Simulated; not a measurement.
# Lu, PBE: a self-consistent calculation at fixed positions

Program: an electronic-structure code (development build), plane waves with its own PAW datasets. The cell is a known structure type with other elements put in, at an estimated volume. It was generated, and needn't be a real material.

## Input

Lengths are in Å, energies in eV and positions fractional. Keys for the starting density, mixing and convergence are left out.

```yaml
crystal:
  lattice:
    - [0.0, 3.579748, 0.0]
    - [3.579748, 0.0, 0.0]
    - [1.789874, 1.789874, -3.004818]
  atoms:
    - { symbol: Lu, position: [0.0, 0.0, 0.0] }
kpoints:
  mp_grid: { grid: [6, 6, 6], shift: [0.0, 0.0, 0.5] }
magnetization:
  spin_polarized: false
scf:
  occupations: { method: fermi_dirac }
  lower_state_search: "off"
hamiltonian:
  pseudopotentials: { kind: paw }
  xc: pbe
basis:
  ecutwfc: 420
```

## Result

- Free energy: -14732.0690 eV per cell, -14732.0690 eV per atom (its zero depends on the PAW datasets)
- Energy extrapolated to zero smearing: -14732.0336 eV per cell
- Valence electrons: 25
- k-points at the start of the run: 28
- Spin: not polarised

Electrons near each atom are the smooth valence density's integral over a sphere (radii in Å: Lu 1.40). The spheres may overlap, only waves up to 11 Å⁻¹ are summed, and the values aren't ionic charges.

| Atom | Electrons |
|---|---|
| Lu 1 | 22.64 |

Long-wave Fourier components of the smooth valence density, as its integral over the cell times exp(-iG·r), in electrons:

| h k l | d, Å | Re | Im |
|---|---|---|---|
| 0 1 0 | 3.075 | 17.3 | 0.00 |
| 0 1 1 | 3.075 | 17.3 | 0.00 |
| 1 0 0 | 3.075 | 17.3 | 0.00 |
| 1 0 1 | 3.075 | 17.3 | 0.00 |
| 0 0 1 | 3.005 | 17.1 | 0.00 |
| 1 1 1 | 2.531 | 15.4 | 0.00 |
| 1 -1 0 | 2.531 | 15.4 | 0.00 |
| 1 1 0 | 1.936 | 12.2 | 0.00 |
| 1 -1 1 | 1.936 | 12.2 | 0.00 |
| 1 -1 -1 | 1.936 | 12.2 | 0.00 |
| 1 1 2 | 1.936 | 12.2 | 0.00 |
| 0 2 1 | 1.790 | 11.1 | 0.00 |
| 2 0 1 | 1.790 | 11.1 | 0.00 |
| 0 1 2 | 1.748 | 10.8 | 0.00 |

This state isn't known to be the ground state.
